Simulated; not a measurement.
# Sr2MoFeO6, PBEsol: a self-consistent calculation at fixed positions

Program: an electronic-structure code (development build), plane waves with its own PAW datasets. The cell matches entry 1526639 of the Crystallography Open Database, at 1.037 times its volume per atom.

## Input

Lengths are in Å, energies in eV and positions fractional. Keys for the starting density, mixing and convergence are left out.

```yaml
crystal:
  lattice:
    - [0.0, 5.640894, 0.0]
    - [5.640894, 0.0, 0.0]
    - [2.820447, 2.820447, -4.00209]
  atoms:
    - { symbol: Sr, position: [0.75, 0.25, 0.5] }
    - { symbol: Sr, position: [0.25, 0.75, 0.5] }
    - { symbol: Mo, position: [0.5, 0.5, 0.0] }
    - { symbol: Fe, position: [0.0, 0.0, 0.0] }
    - { symbol: O, position: [0.235, 0.235, 0.53] }
    - { symbol: O, position: [0.765, 0.765, 0.47] }
    - { symbol: O, position: [0.248, 0.248, 0.0] }
    - { symbol: O, position: [0.248, 0.752, 0.0] }
    - { symbol: O, position: [0.752, 0.752, 0.0] }
    - { symbol: O, position: [0.752, 0.248, 0.0] }
kpoints:
  mp_grid: { grid: [4, 4, 5], shift: [0.0, 0.0, 0.0] }
magnetization:
  spin_polarized: false
scf:
  occupations: { method: gaussian, width: 0.0902 }
  lower_state_search: "off"
hamiltonian:
  pseudopotentials: { kind: paw }
  xc: pbesol
total_charge: 2
basis:
  ecutwfc: 420
```

## Result

- Free energy: -19723.4831 eV per cell, -1972.3483 eV per atom (its zero depends on the PAW datasets)
- Energy extrapolated to zero smearing: -19723.4625 eV per cell
- Valence electrons: 84
- k-points at the start of the run: 27
- Spin: not polarised

Electrons near each atom are the smooth valence density's integral over a sphere (radii in Å: Sr 1.40, Mo 1.40, Fe 1.40, O 0.95). The spheres may overlap, only waves up to 11 Å⁻¹ are summed, and the values aren't ionic charges.

| Atom | Electrons |
|---|---|
| Sr 1 | 7.92 |
| Sr 2 | 7.92 |
| Mo 3 | 12.63 |
| Fe 4 | 16.38 |
| O 5 | 5.54 |
| O 6 | 5.54 |
| O 7 | 5.54 |
| O 8 | 5.54 |
| O 9 | 5.54 |
| O 10 | 5.54 |

Long-wave Fourier components of the smooth valence density, as its integral over the cell times exp(-iG·r), in electrons:

| h k l | d, Å | Re | Im |
|---|---|---|---|
| 0 1 0 | 4.611 | 4.40 | 0.00 |
| 1 0 0 | 4.611 | 4.40 | 0.00 |
| 0 1 1 | 4.611 | 4.40 | 0.00 |
| 1 0 1 | 4.611 | 4.40 | 0.00 |
| 0 0 1 | 4.002 | 20.2 | 0.00 |
| 1 1 1 | 3.989 | 20.0 | 0.00 |
| 1 -1 0 | 3.989 | 20.0 | 0.00 |
| 1 1 0 | 2.825 | 18.0 | 0.00 |
| 1 1 2 | 2.825 | 18.0 | 0.00 |
| 1 -1 1 | 2.825 | 18.0 | 0.00 |
| 1 -1 -1 | 2.825 | 18.0 | 0.00 |
| 0 2 1 | 2.820 | 17.8 | 0.00 |
| 2 0 1 | 2.820 | 17.8 | 0.00 |
| 0 1 -1 | 2.412 | 2.06 | 0.00 |

This state isn't known to be the ground state.
